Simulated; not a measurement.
# Cl12Cr4, PBE: a self-consistent calculation at fixed positions

Program: an electronic-structure code (development build), plane waves with its own PAW datasets. The cell is a known structure type with other elements put in, then strained and with its atoms displaced. It was generated, and needn't be a real material.

## Input

Lengths are in Å, energies in eV and positions fractional. Keys for the starting density, mixing and convergence are left out.

```yaml
crystal:
  lattice:
    - [8.039843, -0.020777, -0.103969]
    - [-0.013189, 5.251566, 0.086012]
    - [-3.155014, 0.167215, 9.155875]
  atoms:
    - { symbol: Cl, position: [0.324016, 0.235449, 0.191452] }
    - { symbol: Cl, position: [0.667865, 0.785557, 0.286493] }
    - { symbol: Cl, position: [0.670956, 0.710763, 0.789238] }
    - { symbol: Cl, position: [0.329168, 0.237811, 0.712479] }
    - { symbol: Cl, position: [0.334274, 0.747225, 0.945122] }
    - { symbol: Cl, position: [0.658265, 0.231794, 0.551614] }
    - { symbol: Cl, position: [0.663748, 0.229502, 0.053166] }
    - { symbol: Cl, position: [0.326961, 0.740738, 0.464394] }
    - { symbol: Cl, position: [0.025178, 0.293473, 0.882088] }
    - { symbol: Cl, position: [0.004466, 0.740055, 0.621071] }
    - { symbol: Cl, position: [0.006848, 0.775472, 0.141639] }
    - { symbol: Cl, position: [0.026688, 0.273087, 0.388538] }
    - { symbol: Cr, position: [0.178548, 0.00198, 0.036122] }
    - { symbol: Cr, position: [0.782785, 0.454779, 0.451026] }
    - { symbol: Cr, position: [0.788695, 0.035962, 0.945475] }
    - { symbol: Cr, position: [0.177359, 0.50463, 0.513856] }
kpoints:
  mp_grid: { grid: [3, 4, 2], shift: [0.0, 0.5, 0.0] }
magnetization:
  spin_polarized: false
scf:
  occupations: { method: fermi_dirac }
  lower_state_search: "off"
hamiltonian:
  pseudopotentials: { kind: paw }
  xc: pbe
basis:
  ecutwfc: 420
```

## Result

- Free energy: -26470.3556 eV per cell, -1654.3972 eV per atom (its zero depends on the PAW datasets)
- Energy extrapolated to zero smearing: -26469.8806 eV per cell
- Valence electrons: 140
- k-points at the start of the run: 12
- Spin: not polarised

Electrons near each atom are the smooth valence density's integral over a sphere (radii in Å: Cl 1.28, Cr 1.40). The spheres may overlap, only waves up to 11 Å⁻¹ are summed, and the values aren't ionic charges.

| Atom | Electrons |
|---|---|
| Cl 1 | 6.31 |
| Cl 2 | 6.17 |
| Cl 3 | 6.16 |
| Cl 4 | 6.14 |
| Cl 5 | 6.17 |
| Cl 6 | 6.35 |
| Cl 7 | 6.33 |
| Cl 8 | 6.47 |
| Cl 9 | 6.22 |
| Cl 10 | 6.16 |
| Cl 11 | 6.20 |
| Cl 12 | 6.57 |
| Cr 13 | 13.85 |
| Cr 14 | 13.53 |
| Cr 15 | 13.47 |
| Cr 16 | 14.59 |

Long-wave Fourier components of the smooth valence density, as its integral over the cell times exp(-iG·r), in electrons:

| h k l | d, Å | Re | Im |
|---|---|---|---|
| 0 0 1 | 9.111 | -0.49 | -0.73 |
| 1 0 0 | 7.567 | 17.1 | -1.01 |
| 1 0 -1 | 7.124 | 0.33 | 1.22 |
| 0 1 0 | 5.249 | 0.11 | -5.58 |
| 1 0 1 | 5.043 | -1.86 | -1.56 |
| 1 0 -2 | 4.660 | 31.7 | -3.93 |
| 0 1 1 | 4.616 | 43.5 | -1.12 |
| 0 0 2 | 4.555 | 39.2 | 4.81 |
| 0 1 -1 | 4.483 | 43.1 | -0.50 |
| 1 1 0 | 4.326 | 1.99 | 0.25 |
| 1 -1 0 | 4.300 | -5.99 | 1.46 |
| 1 -1 -1 | 4.268 | 24.5 | 0.37 |
| 1 1 -1 | 4.185 | 20.1 | -1.10 |
| 2 0 -1 | 4.007 | 2.32 | 1.24 |

This state isn't known to be the ground state.
